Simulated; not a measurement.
# NaBr, a composed functional: a self-consistent calculation at fixed positions

Program: an electronic-structure code (development build), plane waves with its own PAW datasets. The cell is disordered. It was generated, and needn't be a real material.

## Input

Lengths are in Å, energies in eV and positions fractional. Keys for the starting density, mixing and convergence are left out.

```yaml
crystal:
  lattice:
    - [4.294371, 0.511817, -0.151188]
    - [0.151279, 3.118423, -0.403535]
    - [0.281231, 0.850081, 4.087344]
  atoms:
    - { symbol: Na, position: [0.717249, 0.552307, 0.720362] }
    - { symbol: Br, position: [0.162338, 0.832029, 0.18282] }
kpoints:
  mp_grid: { grid: [4, 6, 4], shift: [0.5, 0.0, 0.5] }
magnetization:
  spin_polarized: false
scf:
  occupations: { method: fermi_dirac, width: 0.0673 }
  lower_state_search: "off"
hamiltonian:
  pseudopotentials: { kind: paw }
  xc: { exchange: r2scan, correlation: pbe }
basis:
  ecutwfc: 500
```

## Result

- Free energy: -4283.7433 eV per cell, -2141.8716 eV per atom (its zero depends on the PAW datasets)
- Energy extrapolated to zero smearing: -4283.7433 eV per cell
- Valence electrons: 16
- k-points at the start of the run: 48
- Spin: not polarised

Electrons near each atom are the smooth valence density's integral over a sphere (radii in Å: Na 1.40, Br 1.40). The spheres may overlap, only waves up to 11 Å⁻¹ are summed, and the values aren't ionic charges.

| Atom | Electrons |
|---|---|
| Na 1 | 8.13 |
| Br 2 | 6.16 |

Long-wave Fourier components of the smooth valence density, as the integral over the cell of the density times exp(-iG·r), in electrons:

| h k l | d, Å | Re | Im |
|---|---|---|---|
| 1 0 0 | 4.261 | 0.99 | 3.23 |
| 0 0 1 | 4.167 | 0.55 | 3.02 |
| 0 1 0 | 3.095 | -4.87 | 4.90 |
| 1 0 1 | 3.047 | -7.83 | -4.98 |
| 1 0 -1 | 2.916 | 9.23 | 0.47 |
| 1 1 0 | 2.728 | 1.57 | -6.29 |
| 0 1 1 | 2.573 | 1.12 | -6.38 |
| 0 1 -1 | 2.404 | 2.01 | 6.58 |
| 1 1 1 | 2.384 | 6.72 | -1.04 |
| 1 -1 0 | 2.327 | 2.33 | -6.39 |
| 1 1 -1 | 2.193 | -5.02 | 2.81 |
| 2 0 0 | 2.130 | -5.57 | -3.11 |
| 0 0 2 | 2.083 | -5.72 | -2.67 |
| 1 -1 -1 | 2.058 | -4.65 | -2.55 |

This state isn't known to be the ground state.
